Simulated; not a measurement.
# F6Cr2K2, HSE06: a self-consistent calculation at fixed positions

Program: an electronic-structure code (development build), plane waves with its own PAW datasets. The cell matches entry 4124106 of the Crystallography Open Database, at 1.027 times its volume per atom.

## Input

Lengths are in Å, energies in eV and positions fractional. Keys for the starting density, mixing and convergence are left out.

```yaml
crystal:
  lattice:
    - [-0.378536, 5.875814, 0.0]
    - [2.750314, 2.937907, 4.326545]
    - [2.750314, 2.937907, -4.326545]
  atoms:
    - { symbol: F, position: [0.963, 0.239, 0.239] }
    - { symbol: F, position: [0.037, 0.761, 0.761] }
    - { symbol: F, position: [0.5, 0.2305, 0.7695] }
    - { symbol: F, position: [0.5, 0.7695, 0.2305] }
    - { symbol: F, position: [0.442, 0.278, 0.278] }
    - { symbol: F, position: [0.558, 0.722, 0.722] }
    - { symbol: Cr, position: [0.5, 0.5, 0.5] }
    - { symbol: K, position: [0.0, 0.2516, 0.7484] }
    - { symbol: K, position: [0.0, 0.7484, 0.2516] }
    - { symbol: Cr, position: [0.5, 0.0, 0.0] }
kpoints:
  mp_grid: { grid: [3, 2, 2], shift: [0, 0, 0] }
magnetization:
  spin_polarized: false
scf:
  occupations: { method: gaussian, width: 0.0428 }
hamiltonian:
  pseudopotentials: { kind: paw }
  xc: hse06
total_charge: -1
basis:
  ecutwfc: 420
```

## Result

The hybrid ran on the mesh above. Its free energy and density were then corrected to a 4×4×4 mesh, by adding the change that a PBE run showed between the two meshes.

- Free energy: -14674.7541 eV per cell, -1467.4754 eV per atom (its zero depends on the PAW datasets)
- Valence electrons: 89
- k-points at the start of the run: 6
- Spin: not polarised

Electrons near each atom are the smooth valence density's integral over a sphere (radii in Å: F 0.96, Cr 1.40, K 1.40). The spheres may overlap, only waves up to 11 Å⁻¹ are summed, and the values aren't ionic charges.

| Atom | Electrons |
|---|---|
| F 1 | 6.77 |
| F 2 | 6.77 |
| F 3 | 6.76 |
| F 4 | 6.76 |
| F 5 | 6.79 |
| F 6 | 6.79 |
| Cr 7 | 13.56 |
| K 8 | 7.84 |
| K 9 | 7.84 |
| Cr 10 | 13.56 |

Long-wave Fourier components of the smooth valence density, as its integral over the cell times exp(-iG·r), in electrons:

| h k l | d, Å | Re | Im |
|---|---|---|---|
| 1 0 1 | 4.861 | -0.25 | 0.00 |
| 1 1 0 | 4.861 | -0.25 | 0.00 |
| 0 0 1 | 4.856 | 0.04 | 0.00 |
| 0 1 0 | 4.856 | 0.04 | 0.00 |
| 0 1 -1 | 4.327 | 22.6 | 0.00 |
| 1 0 0 | 4.292 | -21.7 | 0.00 |
| 1 1 1 | 4.024 | -21.2 | 0.00 |
| 1 1 -1 | 3.047 | -18.0 | 0.00 |
| 1 -1 1 | 3.047 | -18.0 | 0.00 |
| 1 0 2 | 2.947 | -17.2 | 0.00 |
| 1 2 0 | 2.947 | -17.2 | 0.00 |
| 2 1 1 | 2.938 | 20.4 | 0.00 |
| 0 1 1 | 2.933 | 18.3 | 0.00 |
| 1 2 -1 | 2.589 | 4.91 | 0.00 |

This state isn't known to be the ground state.
